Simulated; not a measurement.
# Al2O2Cl2, r2SCAN: a self-consistent calculation at fixed positions

Program: an electronic-structure code (development build), plane waves with its own PAW datasets. The cell is strained, with displaced atoms. It was generated, and needn't be a real material.

## Input

Lengths are in Å, energies in eV and positions fractional. Keys for the starting density, mixing and convergence are left out.

```yaml
crystal:
  lattice:
    - [3.518128, -0.062114, 0.037297]
    - [-0.061943, 3.774355, 0.025899]
    - [0.079024, 0.055027, 7.337607]
  atoms:
    - { symbol: Al, position: [0.9426, 0.463528, 0.047894] }
    - { symbol: Al, position: [0.520196, 0.998834, 0.956334] }
    - { symbol: O, position: [0.960888, 0.958862, 0.957397] }
    - { symbol: O, position: [0.493571, 0.555312, 0.060179] }
    - { symbol: Cl, position: [0.040822, 0.032326, 0.306455] }
    - { symbol: Cl, position: [0.475372, 0.4665, 0.70138] }
kpoints:
  mp_grid: { grid: [5, 5, 3], shift: [0.5, 0.5, 0.5] }
magnetization:
  spin_polarized: false
scf:
  occupations: { method: fermi_dirac }
  lower_state_search: "off"
hamiltonian:
  pseudopotentials: { kind: paw }
  xc: r2scan
basis:
  ecutwfc: 500
```

## Result

- Free energy: -4390.3737 eV per cell, -731.7290 eV per atom (its zero depends on the PAW datasets)
- Energy extrapolated to zero smearing: -4390.3737 eV per cell
- Valence electrons: 32
- k-points at the start of the run: 38
- Spin: not polarised

Electrons near each atom are the smooth valence density's integral over a sphere (radii in Å: Al 1.40, O 0.95, Cl 1.28). The spheres may overlap, only waves up to 11 Å⁻¹ are summed, and the values aren't ionic charges.

| Atom | Electrons |
|---|---|
| Al 1 | 3.61 |
| Al 2 | 4.06 |
| O 3 | 6.01 |
| O 4 | 5.98 |
| Cl 5 | 6.22 |
| Cl 6 | 6.21 |

Long-wave Fourier components of the smooth valence density, as the integral over the cell of the density times exp(-iG·r), in electrons:

| h k l | d, Å | Re | Im |
|---|---|---|---|
| 0 0 1 | 7.336 | 10.7 | -0.59 |
| 0 1 0 | 3.772 | 0.18 | 0.93 |
| 0 0 2 | 3.668 | 2.13 | -0.54 |
| 1 0 0 | 3.516 | -0.28 | -0.29 |
| 0 1 1 | 3.375 | 0.39 | -1.16 |
| 0 1 -1 | 3.335 | -0.16 | 7.44 |
| 1 0 1 | 3.198 | -0.89 | -2.63 |
| 1 0 -1 | 3.144 | 0.51 | 5.98 |
| 0 1 2 | 2.650 | 1.24 | 11.2 |
| 1 -1 0 | 2.617 | 13.5 | 1.28 |
| 0 1 -2 | 2.610 | 0.34 | -5.26 |
| 1 0 2 | 2.566 | 0.17 | 9.45 |
| 1 1 0 | 2.529 | 12.1 | 0.44 |
| 1 0 -2 | 2.511 | 0.99 | -5.73 |

This state isn't known to be the ground state.
